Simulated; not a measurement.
# O2NaV, a composed functional: a self-consistent calculation at fixed positions

Program: an electronic-structure code (development build), plane waves with its own PAW datasets. The cell is a known structure type with other elements put in, then strained and with its atoms displaced. It was generated, and needn't be a real material.

## Input

Lengths are in Å, energies in eV and positions fractional. Keys for the starting density, mixing and convergence are left out.

```yaml
crystal:
  lattice:
    - [1.426212, 2.53813, 0.019501]
    - [-1.592112, 2.633912, 0.034094]
    - [0.031342, -1.673212, 4.816124]
  atoms:
    - { symbol: O, position: [0.282021, 0.201272, 0.779974] }
    - { symbol: O, position: [0.802557, 0.650895, 0.26346] }
    - { symbol: Na, position: [0.492777, 0.510435, 0.475598] }
    - { symbol: V, position: [0.953118, 0.033223, 0.997444] }
kpoints:
  mp_grid: { grid: [7, 7, 4], shift: [0.0, 0.0, 0.0] }
magnetization:
  spin_polarized: false
scf:
  occupations: { method: gaussian, width: 0.0363 }
  lower_state_search: "off"
hamiltonian:
  pseudopotentials: { kind: paw }
  xc:
    exchange: { pbe: { weight: 1.0, kappa: 0.657, mu: 0.279 } }
    correlation: lda
basis:
  ecutwfc: 420
```

## Result

- Free energy: -5613.5281 eV per cell, -1403.3820 eV per atom (its zero depends on the PAW datasets)
- Energy extrapolated to zero smearing: -5613.5273 eV per cell
- Valence electrons: 34
- k-points at the start of the run: 99
- Spin: not polarised

Electrons near each atom are the smooth valence density's integral over a sphere (radii in Å: O 0.95, Na 1.40, V 1.40). The spheres may overlap, only waves up to 11 Å⁻¹ are summed, and the values aren't ionic charges.

| Atom | Electrons |
|---|---|
| O 1 | 5.81 |
| O 2 | 5.81 |
| Na 3 | 9.55 |
| V 4 | 12.89 |

Long-wave Fourier components of the smooth valence density, as the integral over the cell of the density times exp(-iG·r), in electrons:

| h k l | d, Å | Re | Im |
|---|---|---|---|
| 0 0 1 | 4.833 | 3.40 | -1.14 |
| 0 1 0 | 2.642 | -0.10 | -1.74 |
| 1 1 -1 | 2.533 | 1.51 | 1.66 |
| 0 1 -1 | 2.497 | 6.54 | -7.46 |
| 1 0 0 | 2.497 | 1.27 | 1.72 |
| 1 1 0 | 2.448 | 5.56 | -1.06 |
| 0 0 2 | 2.417 | 5.40 | 4.10 |
| 1 0 -1 | 2.390 | 5.16 | 2.27 |
| 0 1 1 | 2.173 | 18.2 | 1.45 |
| 1 1 -2 | 2.083 | 17.0 | 1.54 |
| 1 0 1 | 2.079 | 17.1 | 0.36 |
| 0 1 -2 | 1.950 | 0.81 | 0.76 |
| 1 1 1 | 1.948 | -0.45 | -0.17 |
| 1 0 -2 | 1.905 | -0.65 | 2.75 |

This state isn't known to be the ground state.
